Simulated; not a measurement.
# Cs2GeI6, a composed functional: a self-consistent calculation at fixed positions

Program: an electronic-structure code (development build), plane waves with its own PAW datasets. The cell is a known structure type with other elements put in, then strained and with its atoms displaced. It was generated, and needn't be a real material.

## Input

Lengths are in Å, energies in eV and positions fractional. Keys for the starting density, mixing and convergence are left out.

```yaml
crystal:
  lattice:
    - [3.92615, 6.415299, 0.264403]
    - [-3.574953, 6.212535, 0.132543]
    - [0.109102, 0.189621, 6.176592]
  atoms:
    - { symbol: Cs, position: [0.325102, 0.353763, 0.69713] }
    - { symbol: Cs, position: [0.670873, 0.664446, 0.253419] }
    - { symbol: Ge, position: [0.994412, 0.002308, 0.990446] }
    - { symbol: I, position: [0.151126, 0.696843, 0.235057] }
    - { symbol: I, position: [0.157931, 0.168494, 0.195374] }
    - { symbol: I, position: [0.694708, 0.131387, 0.176198] }
    - { symbol: I, position: [0.865894, 0.302305, 0.811349] }
    - { symbol: I, position: [0.312149, 0.839743, 0.809621] }
    - { symbol: I, position: [0.86694, 0.870045, 0.804655] }
kpoints:
  mp_grid: { grid: [3, 3, 3], shift: [0.5, 0.5, 0.5] }
magnetization:
  spin_polarized: false
scf:
  occupations: { method: fermi_dirac, width: 0.0225 }
  lower_state_search: "off"
hamiltonian:
  pseudopotentials: { kind: paw }
  xc: { exchange: r2scan, correlation: pbe }
basis:
  ecutwfc: 500
```

## Result

- Free energy: -60834.6647 eV per cell, -6759.4072 eV per atom (its zero depends on the PAW datasets)
- Energy extrapolated to zero smearing: -60834.6647 eV per cell
- Valence electrons: 134
- k-points at the start of the run: 14
- Spin: not polarised

Electrons near each atom are the smooth valence density's integral over a sphere (radii in Å: Cs 1.40, Ge 1.40, I 1.40). The spheres may overlap, only waves up to 11 Å⁻¹ are summed, and the values aren't ionic charges.

| Atom | Electrons |
|---|---|
| Cs 1 | 6.73 |
| Cs 2 | 6.73 |
| Ge 3 | 14.97 |
| I 4 | 15.34 |
| I 5 | 15.31 |
| I 6 | 15.50 |
| I 7 | 15.52 |
| I 8 | 15.39 |
| I 9 | 15.70 |

Long-wave Fourier components of the smooth valence density, as its integral over the cell times exp(-iG·r), in electrons:

| h k l | d, Å | Re | Im |
|---|---|---|---|
| 1 0 0 | 6.593 | 32.5 | -1.95 |
| 1 1 0 | 6.298 | 29.4 | 2.42 |
| 0 1 0 | 6.292 | 30.8 | -0.28 |
| 0 0 1 | 6.165 | 39.0 | -0.20 |
| 1 0 1 | 4.646 | 10.1 | 7.64 |
| 1 1 1 | 4.546 | 27.8 | 3.35 |
| 0 1 1 | 4.410 | 15.6 | -1.57 |
| 0 1 -1 | 4.397 | 28.4 | -4.98 |
| 1 0 -1 | 4.373 | 25.4 | 2.88 |
| 1 1 -1 | 4.278 | 8.55 | -8.56 |
| 2 1 0 | 3.749 | -2.25 | 2.89 |
| 1 -1 0 | 3.745 | -2.44 | 6.00 |
| 1 2 0 | 3.582 | -2.20 | 10.9 |
| 2 1 1 | 3.308 | -3.03 | 2.66 |

This state isn't known to be the ground state.
